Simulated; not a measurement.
# NaBa2CO6, PBE: a self-consistent calculation at fixed positions

Program: an electronic-structure code (development build), plane waves with its own PAW datasets. The cell is a known structure type with other elements put in, at an estimated volume. It was generated, and needn't be a real material.

## Input

Lengths are in Å, energies in eV and positions fractional. Keys for the starting density, mixing and convergence are left out.

```yaml
crystal:
  lattice:
    - [0.0, 4.04866, 4.04866]
    - [4.04866, 0.0, 4.04866]
    - [4.04866, 4.04866, 0.0]
  atoms:
    - { symbol: Na, position: [0.5, 0.5, 0.5] }
    - { symbol: Ba, position: [0.25, 0.25, 0.25] }
    - { symbol: Ba, position: [0.75, 0.75, 0.75] }
    - { symbol: C, position: [0.0, 0.0, 0.0] }
    - { symbol: O, position: [0.776, 0.224, 0.224] }
    - { symbol: O, position: [0.224, 0.776, 0.224] }
    - { symbol: O, position: [0.224, 0.776, 0.776] }
    - { symbol: O, position: [0.776, 0.224, 0.776] }
    - { symbol: O, position: [0.224, 0.224, 0.776] }
    - { symbol: O, position: [0.776, 0.776, 0.224] }
kpoints:
  mp_grid: { grid: [4, 4, 4], shift: [0.0, 0.0, 0.0] }
magnetization:
  spin_polarized: false
scf:
  occupations: { method: cold, width: 0.0725 }
  lower_state_search: "off"
hamiltonian:
  pseudopotentials: { kind: paw }
  xc: pbe
basis:
  ecutwfc: 420
```

## Result

- Free energy: -17035.2368 eV per cell, -1703.5237 eV per atom (its zero depends on the PAW datasets)
- Energy extrapolated to zero smearing: -17035.2377 eV per cell
- Valence electrons: 69
- k-points at the start of the run: 8
- Spin: not polarised

Electrons near each atom are the smooth valence density's integral over a sphere (radii in Å: Na 1.40, Ba 1.40, C 1.06, O 0.95). The spheres may overlap, only waves up to 11 Å⁻¹ are summed, and the values aren't ionic charges.

| Atom | Electrons |
|---|---|
| Na 1 | 8.71 |
| Ba 2 | 7.40 |
| Ba 3 | 7.40 |
| C 4 | 3.33 |
| O 5 | 5.47 |
| O 6 | 5.47 |
| O 7 | 5.47 |
| O 8 | 5.47 |
| O 9 | 5.47 |
| O 10 | 5.47 |

Long-wave Fourier components of the smooth valence density, as its integral over the cell times exp(-iG·r), in electrons:

| h k l | d, Å | Re | Im |
|---|---|---|---|
| 0 0 1 | 4.675 | 0.41 | 0.00 |
| 0 1 0 | 4.675 | 0.41 | 0.00 |
| 1 0 0 | 4.675 | 0.41 | 0.00 |
| 1 1 1 | 4.675 | 0.41 | 0.00 |
| 0 1 1 | 4.049 | 10.2 | 0.00 |
| 1 0 1 | 4.049 | 10.2 | 0.00 |
| 1 1 0 | 4.049 | 10.2 | 0.00 |
| 0 1 -1 | 2.863 | 6.95 | 0.00 |
| 1 0 -1 | 2.863 | 6.95 | 0.00 |
| 1 1 2 | 2.863 | 6.95 | 0.00 |
| 1 2 1 | 2.863 | 6.95 | 0.00 |
| 1 -1 0 | 2.863 | 6.95 | 0.00 |
| 2 1 1 | 2.863 | 6.95 | 0.00 |
| 0 1 2 | 2.441 | -5.69 | 0.00 |

This state isn't known to be the ground state.
